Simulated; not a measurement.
# Nb2Br8, a composed functional +U: a self-consistent calculation at fixed positions

Program: an electronic-structure code (development build), plane waves with its own PAW datasets. The cell is a slab in vacuum. It was generated, and needn't be a real material.

## Input

Lengths are in Å, energies in eV and positions fractional. Keys for the starting density, mixing and convergence are left out.

```yaml
crystal:
  lattice:
    - [7.488967, 0.0, 0.0]
    - [0.082175, -9.564615, 0.0]
    - [0.0, 0.0, 19.94564346]
  atoms:
    - { symbol: Nb, position: [0.090394, 0.858927, 0.45217008] }
    - { symbol: Nb, position: [0.646757, 0.869478, 0.43322415] }
    - { symbol: Br, position: [0.87094, 0.663212, 0.46691759] }
    - { symbol: Br, position: [0.879302, 0.089798, 0.43166964] }
    - { symbol: Br, position: [0.626713, 0.33351, 0.54493752] }
    - { symbol: Br, position: [0.125881, 0.904575, 0.57384178] }
    - { symbol: Br, position: [0.610853, 0.917522, 0.56504239] }
    - { symbol: Br, position: [0.111091, 0.358106, 0.54129105] }
    - { symbol: Br, position: [0.37213, 0.67928, 0.44665693] }
    - { symbol: Br, position: [0.391633, 0.071683, 0.42615822] }
kpoints:
  mp_grid: { grid: [3, 2, 1], shift: [0.5, 0.0, 0.0] }
magnetization:
  spin_polarized: false
scf:
  occupations: { method: fermi_dirac }
  lower_state_search: "off"
hamiltonian:
  pseudopotentials: { kind: paw }
  xc: { exchange: { pbe: 0.58, b88: 0.42 }, correlation: pbe }
  hubbard:
    projectors: all-electron-ortho-atomic
    sites: [{ species: Nb, l: d, u_eff: 3.71 }]
efield:
  axis: 3
  dipole_correction: true
  amplitude: -0.294
basis:
  ecutwfc: 420
```

## Result

- Free energy: -31417.0694 eV per cell, -3141.7069 eV per atom (its zero depends on the PAW datasets)
- Energy extrapolated to zero smearing: -31416.9302 eV per cell
- Valence electrons: 82
- k-points at the start of the run: 4
- Spin: not polarised

Electrons near each atom are the smooth valence density's integral over a sphere (radii in Å: Nb 1.40, Br 1.40). The spheres may overlap, only waves up to 11 Å⁻¹ are summed, and the values aren't ionic charges.

| Atom | Electrons |
|---|---|
| Nb 1 | 11.02 |
| Nb 2 | 10.91 |
| Br 3 | 6.11 |
| Br 4 | 6.02 |
| Br 5 | 5.81 |
| Br 6 | 6.03 |
| Br 7 | 5.96 |
| Br 8 | 5.82 |
| Br 9 | 6.06 |
| Br 10 | 6.01 |

Eigenvalues of the Hubbard occupation matrices (for one spin):

- Nb 1 4d: 0.17 0.23 0.31 0.36 0.77
- Nb 2 4d: 0.15 0.17 0.31 0.34 0.87

Long-wave Fourier components of the smooth valence density, as its integral over the cell times exp(-iG·r), in electrons:

| h k l | d, Å | Re | Im |
|---|---|---|---|
| 0 0 1 | 19.946 | -75.1 | -8.72 |
| 0 0 2 | 9.973 | 56.6 | 15.4 |
| 0 1 0 | 9.565 | 24.1 | 18.7 |
| 0 1 1 | 8.624 | -14.8 | -23.3 |
| 0 1 -1 | 8.624 | -27.5 | -11.3 |
| 1 0 0 | 7.489 | 2.30 | 3.19 |
| 1 0 1 | 7.011 | -1.23 | -2.11 |
| 1 0 -1 | 7.011 | -3.98 | -3.79 |
| 0 1 2 | 6.903 | 1.40 | 24.0 |
| 0 1 -2 | 6.903 | 25.1 | 2.76 |
| 0 0 3 | 6.649 | -32.0 | -18.7 |
| 1 0 2 | 5.988 | 1.05 | 1.19 |
| 1 0 -2 | 5.988 | 5.70 | 3.34 |
| 1 1 0 | 5.921 | -0.59 | 3.83 |

A later search on this cell and these settings reached a lower state, so the state above isn't the ground state.
